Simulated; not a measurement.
# F6CsBr, PBE: a self-consistent calculation at fixed positions

Program: an electronic-structure code (development build), plane waves with its own PAW datasets. The cell is strained, with displaced atoms. It was generated, and needn't be a real material.

## Input

Lengths are in Å, energies in eV and positions fractional. Keys for the starting density, mixing and convergence are left out.

```yaml
crystal:
  lattice:
    - [5.288108, 0.07008, -0.074799]
    - [-0.529089, 5.259929, 0.03892]
    - [-0.681319, -0.650311, 5.071649]
  atoms:
    - { symbol: F, position: [0.076728, 0.820956, 0.704569] }
    - { symbol: F, position: [0.705462, 0.076865, 0.813945] }
    - { symbol: F, position: [0.793088, 0.703258, 0.069191] }
    - { symbol: F, position: [0.928293, 0.187521, 0.298663] }
    - { symbol: F, position: [0.287922, 0.908635, 0.188983] }
    - { symbol: F, position: [0.198697, 0.283657, 0.929906] }
    - { symbol: Cs, position: [0.494624, 0.507375, 0.499433] }
    - { symbol: Br, position: [0.999696, 0.998753, 0.995891] }
kpoints:
  mp_grid: { grid: [4, 4, 4], shift: [0.5, 0.0, 0.0] }
magnetization:
  spin_polarized: false
scf:
  occupations: { method: fermi_dirac, width: 0.0197 }
  lower_state_search: "off"
hamiltonian:
  pseudopotentials: { kind: paw }
  xc: pbe
basis:
  ecutwfc: 420
```

## Result

- Free energy: -13299.4282 eV per cell, -1662.4285 eV per atom (its zero depends on the PAW datasets)
- Energy extrapolated to zero smearing: -13299.4282 eV per cell
- Valence electrons: 58
- k-points at the start of the run: 32
- Spin: not polarised

Electrons near each atom are the smooth valence density's integral over a sphere (radii in Å: F 0.96, Cs 1.40, Br 1.40). The spheres may overlap, only waves up to 11 Å⁻¹ are summed, and the values aren't ionic charges.

| Atom | Electrons |
|---|---|
| F 1 | 6.71 |
| F 2 | 6.71 |
| F 3 | 6.66 |
| F 4 | 6.68 |
| F 5 | 6.71 |
| F 6 | 6.68 |
| Cs 7 | 6.69 |
| Br 8 | 7.66 |

Long-wave Fourier components of the smooth valence density, as its integral over the cell times exp(-iG·r), in electrons:

| h k l | d, Å | Re | Im |
|---|---|---|---|
| 0 1 0 | 5.229 | 11.8 | 0.56 |
| 1 0 0 | 5.203 | 10.7 | -0.31 |
| 0 0 1 | 5.065 | 11.5 | 0.06 |
| 1 0 -1 | 3.956 | 7.70 | 0.41 |
| 1 -1 0 | 3.897 | 9.20 | 0.39 |
| 0 1 -1 | 3.877 | 7.75 | -0.76 |
| 1 1 0 | 3.510 | 7.42 | -1.00 |
| 0 1 1 | 3.438 | 6.60 | 0.81 |
| 1 0 1 | 3.372 | 4.83 | 0.25 |
| 1 1 -1 | 3.176 | 4.17 | 0.05 |
| 1 -1 -1 | 3.133 | 4.03 | -0.84 |
| 1 -1 1 | 3.046 | 5.84 | 0.05 |
| 1 1 1 | 2.661 | -25.8 | -0.56 |
| 0 2 0 | 2.614 | -6.62 | -0.09 |

This state isn't known to be the ground state.
